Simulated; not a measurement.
# Pb2Nd2, PBE: a self-consistent calculation at fixed positions

Program: an electronic-structure code (development build), plane waves with its own PAW datasets. The cell is a known structure type with other elements put in, at an estimated volume. It was generated, and needn't be a real material.

## Input

Lengths are in Å, energies in eV and positions fractional. Keys for the starting density, mixing and convergence are left out.

```yaml
crystal:
  lattice:
    - [3.19619568, 6.39239135, 3.19619568]
    - [3.19619568, 0.0, 3.19619568]
    - [-3.19619568, 0.0, 3.19619568]
  atoms:
    - { symbol: Pb, position: [0.0, 0.5, 0.5] }
    - { symbol: Pb, position: [0.5, 0.5, 0.0] }
    - { symbol: Nd, position: [0.0, 0.0, 0.0], spin: 3.0 }
    - { symbol: Nd, position: [0.5, 0.0, 0.5], spin: -3.0 }
kpoints:
  mp_grid: { grid: [3, 5, 4], shift: [0.0, 0.5, 0.5] }
magnetization:
  spin_polarized: true
scf:
  occupations: { method: cold, width: 0.18 }
hamiltonian:
  pseudopotentials: { kind: paw }
  xc: pbe
basis:
  ecutwfc: 420
```

## Result

- Free energy: -38475.8779 eV per cell, -9618.9695 eV per atom (its zero depends on the PAW datasets)
- Energy extrapolated to zero smearing: -38475.8881 eV per cell
- Valence electrons: 56
- k-points at the start of the run: 30 (the crystal's symmetry wasn't imposed)
- Spin: collinear
- Total spin moment of the cell: about 0.0 μB

Electrons near each atom are the smooth valence density's integral over a sphere (radii in Å: Pb 1.40, Nd 1.40). The spheres may overlap, only waves up to 11 Å⁻¹ are summed, and the values aren't ionic charges. The spin moments are the program's own, from other spheres that don't overlap.

| Atom | Electrons | Spin moment, μB |
|---|---|---|
| Pb 1 | 12.21 | 0.03 |
| Pb 2 | 12.21 | -0.03 |
| Nd 3 | 11.53 | 3.30 |
| Nd 4 | 11.53 | -3.30 |

Long-wave Fourier components of the smooth valence density, as its integral over the cell times exp(-iG·r), in electrons:

| h k l | d, Å | Re | Im |
|---|---|---|---|
| 0 1 0 | 3.691 | -1.84 | 0.00 |
| 1 0 -1 | 3.691 | -1.80 | 0.00 |
| 2 1 0 | 3.691 | -1.81 | 0.00 |
| 1 0 1 | 3.691 | -1.80 | 0.00 |
| 1 1 -1 | 3.196 | 30.0 | 0.00 |
| 1 1 1 | 3.196 | 30.0 | 0.00 |
| 2 0 0 | 3.196 | 30.0 | 0.00 |
| 2 2 0 | 2.260 | 18.8 | 0.00 |
| 0 0 2 | 2.260 | 18.8 | 0.00 |
| 1 -1 1 | 2.260 | 18.8 | 0.00 |
| 1 -1 -1 | 2.260 | 18.8 | 0.00 |
| 3 1 1 | 2.260 | 18.8 | 0.00 |
| 3 1 -1 | 2.260 | 18.8 | 0.00 |
| 0 1 -2 | 1.927 | -1.95 | 0.00 |

This state isn't known to be the ground state. An open f shell has many self-consistent states, and a run often ends in a higher one.
